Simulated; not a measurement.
# Au2Sb2La2, r2SCAN: a self-consistent calculation at fixed positions

Program: an electronic-structure code (development build), plane waves with its own PAW datasets. The cell is a crystal's, with a point defect. It was generated, and needn't be a real material.

## Input

Lengths are in Å, energies in eV and positions fractional. Keys for the starting density, mixing and convergence are left out.

```yaml
crystal:
  lattice:
    - [4.335762, -0.093561, 0.025147]
    - [-0.093561, 4.421015, -0.015917]
    - [0.043384, -0.027462, 7.418728]
  atoms:
    - { symbol: Au, position: [0.775769, 0.238595, 0.010417] }
    - { symbol: Sb, position: [0.265597, 0.746842, 0.00203] }
    - { symbol: La, position: [0.266858, 0.266295, 0.215493] }
    - { symbol: La, position: [0.728999, 0.759185, 0.771446] }
    - { symbol: Sb, position: [0.236305, 0.251879, 0.64884] }
    - { symbol: Au, position: [0.75442, 0.750108, 0.362573] }
kpoints:
  mp_grid: { grid: [4, 4, 3], shift: [0.0, 0.0, 0.5] }
magnetization:
  spin_polarized: false
scf:
  occupations: { method: fermi_dirac }
  lower_state_search: "off"
hamiltonian:
  pseudopotentials: { kind: paw }
  xc: r2scan
basis:
  ecutwfc: 500
```

## Result

- Free energy: -51854.2746 eV per cell, -8642.3791 eV per atom (its zero depends on the PAW datasets)
- Energy extrapolated to zero smearing: -51854.2140 eV per cell
- Valence electrons: 90
- k-points at the start of the run: 26
- Spin: not polarised

Electrons near each atom are the smooth valence density's integral over a sphere (radii in Å: Au 1.40, Sb 1.40, La 1.40). The spheres may overlap, only waves up to 11 Å⁻¹ are summed, and the values aren't ionic charges.

| Atom | Electrons |
|---|---|
| Au 1 | 18.24 |
| Sb 2 | 13.63 |
| La 3 | 8.61 |
| La 4 | 8.57 |
| Sb 5 | 13.17 |
| Au 6 | 17.85 |

Long-wave Fourier components of the smooth valence density, as its integral over the cell times exp(-iG·r), in electrons:

| h k l | d, Å | Re | Im |
|---|---|---|---|
| 0 0 1 | 7.418 | 14.7 | -3.51 |
| 0 1 0 | 4.418 | 0.41 | 0.19 |
| 1 0 0 | 4.333 | 1.11 | 7.03 |
| 0 1 -1 | 3.807 | -6.52 | -7.27 |
| 0 1 1 | 3.784 | 8.08 | -5.81 |
| 1 0 1 | 3.760 | 8.99 | 0.05 |
| 1 0 -1 | 3.723 | -8.68 | -0.24 |
| 0 0 2 | 3.709 | 8.57 | 0.65 |
| 1 -1 0 | 3.162 | 8.99 | 5.33 |
| 1 1 0 | 3.029 | -7.98 | -1.57 |
| 1 -1 1 | 2.922 | -32.5 | 2.55 |
| 1 -1 -1 | 2.894 | -29.3 | 4.40 |
| 0 1 -2 | 2.850 | 23.9 | -2.25 |
| 1 0 2 | 2.834 | -18.9 | 2.45 |

This state isn't known to be the ground state.
